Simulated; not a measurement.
# Hg2In2, a composed functional: a self-consistent calculation at fixed positions

Program: an electronic-structure code (development build), plane waves with its own PAW datasets. The cell is strained, with displaced atoms. It was generated, and needn't be a real material.

## Input

Lengths are in Å, energies in eV and positions fractional. Keys for the starting density, mixing and convergence are left out.

```yaml
crystal:
  lattice:
    - [5.481115, 3.12654, 0.000839]
    - [-1.831688, 3.134594, -0.017076]
    - [0.013236, -2.106106, 4.601066]
  atoms:
    - { symbol: Hg, position: [0.979007, 0.955511, 0.017612] }
    - { symbol: Hg, position: [0.521627, 0.573981, 0.034139] }
    - { symbol: In, position: [0.194963, 0.634622, 0.413392] }
    - { symbol: In, position: [0.694662, 0.147972, 0.530345] }
kpoints:
  mp_grid: { grid: [2, 3, 2], shift: [0, 0, 0] }
magnetization:
  spin_polarized: false
scf:
  occupations: { method: fermi_dirac }
hamiltonian:
  pseudopotentials: { kind: paw }
  xc:
    exchange: pbe
    correlation: pbe
    exx: [{ coeff: 0.298, omega: 1.106 }, { coeff: 0.066 }]
basis:
  ecutwfc: 420
```

## Result

The hybrid ran on the mesh above. Its free energy and density were then corrected to a 3×5×4 mesh, by adding the change that a PBE run showed between the two meshes.

- Free energy: -38835.0601 eV per cell, -9708.7650 eV per atom (its zero depends on the PAW datasets)
- Valence electrons: 66
- k-points at the start of the run: 8
- Spin: not polarised

Electrons near each atom are the smooth valence density's integral over a sphere (radii in Å: Hg 1.40, In 1.40). The spheres may overlap, only waves up to 11 Å⁻¹ are summed, and the values aren't ionic charges.

| Atom | Electrons |
|---|---|
| Hg 1 | 18.64 |
| Hg 2 | 18.62 |
| In 3 | 11.40 |
| In 4 | 11.42 |

Long-wave Fourier components of the smooth valence density, as its integral over the cell times exp(-iG·r), in electrons:

| h k l | d, Å | Re | Im |
|---|---|---|---|
| 1 0 0 | 6.151 | -0.01 | 4.69 |
| 0 0 1 | 4.593 | 13.4 | -8.48 |
| 1 0 -1 | 4.150 | 6.30 | 3.64 |
| 0 1 -1 | 3.387 | -5.27 | 6.05 |
| 0 1 0 | 3.365 | 0.40 | 9.44 |
| 1 0 1 | 3.340 | -4.27 | 1.99 |
| 2 0 0 | 3.075 | 12.8 | -9.95 |
| 1 -1 0 | 3.075 | 10.2 | 7.34 |
| 1 1 -1 | 3.060 | 13.3 | -9.39 |
| 1 -1 1 | 2.882 | 37.2 | -3.90 |
| 2 0 -1 | 2.868 | 34.9 | 10.4 |
| 1 1 0 | 2.843 | 28.1 | 10.3 |
| 2 -1 0 | 2.383 | 0.72 | -2.05 |
| 2 1 -1 | 2.362 | 0.70 | 14.4 |

This state isn't known to be the ground state.
